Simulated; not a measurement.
# RbF3V, PBE: a self-consistent calculation at fixed positions

Program: an electronic-structure code (development build), plane waves with its own PAW datasets. The cell is strained, with displaced atoms. It was generated, and needn't be a real material.

## Input

Lengths are in Å, energies in eV and positions fractional. Keys for the starting density, mixing and convergence are left out.

```yaml
crystal:
  lattice:
    - [4.087358, 0.07598, -0.055638]
    - [0.07598, 4.301145, 0.064632]
    - [-0.055638, 0.064632, 4.143974]
  atoms:
    - { symbol: Rb, position: [0.963501, 0.949736, 0.011613] }
    - { symbol: F, position: [0.528601, 0.481849, 0.009554] }
    - { symbol: F, position: [0.009438, 0.523942, 0.479904] }
    - { symbol: F, position: [0.555699, 0.017666, 0.531961] }
    - { symbol: V, position: [0.470326, 0.476121, 0.482961] }
kpoints:
  mp_grid: { grid: [5, 4, 4], shift: [0.0, 0.0, 0.5] }
magnetization:
  spin_polarized: false
scf:
  occupations: { method: fermi_dirac }
  lower_state_search: "off"
hamiltonian:
  pseudopotentials: { kind: paw }
  xc: pbe
basis:
  ecutwfc: 420
```

## Result

- Free energy: -8607.4462 eV per cell, -1721.4892 eV per atom (its zero depends on the PAW datasets)
- Energy extrapolated to zero smearing: -8607.3153 eV per cell
- Valence electrons: 43
- k-points at the start of the run: 40
- Spin: not polarised

Electrons near each atom are the smooth valence density's integral over a sphere (radii in Å: Rb 1.40, F 0.96, V 1.40). The spheres may overlap, only waves up to 11 Å⁻¹ are summed, and the values aren't ionic charges.

| Atom | Electrons |
|---|---|
| Rb 1 | 7.52 |
| F 2 | 6.73 |
| F 3 | 6.75 |
| F 4 | 6.72 |
| V 5 | 12.47 |

Long-wave Fourier components of the smooth valence density, as its integral over the cell times exp(-iG·r), in electrons:

| h k l | d, Å | Re | Im |
|---|---|---|---|
| 0 1 0 | 4.297 | -10.6 | -0.15 |
| 0 0 1 | 4.141 | -10.2 | -1.41 |
| 1 0 0 | 4.084 | -9.93 | 2.34 |
| 0 1 1 | 3.030 | 6.98 | 4.46 |
| 1 1 0 | 3.017 | 6.69 | 8.24 |
| 1 0 -1 | 2.949 | 6.80 | 2.73 |
| 0 1 -1 | 2.936 | 6.46 | -1.02 |
| 1 -1 0 | 2.907 | 6.75 | -0.82 |
| 1 0 1 | 2.868 | 5.67 | 1.08 |
| 1 1 1 | 2.440 | 9.62 | -5.72 |
| 1 1 -1 | 2.437 | 9.48 | -2.78 |
| 1 -1 -1 | 2.427 | 10.1 | -0.99 |
| 1 -1 1 | 2.335 | 8.96 | -4.04 |
| 0 2 0 | 2.149 | 20.3 | 1.91 |

This state isn't known to be the ground state.
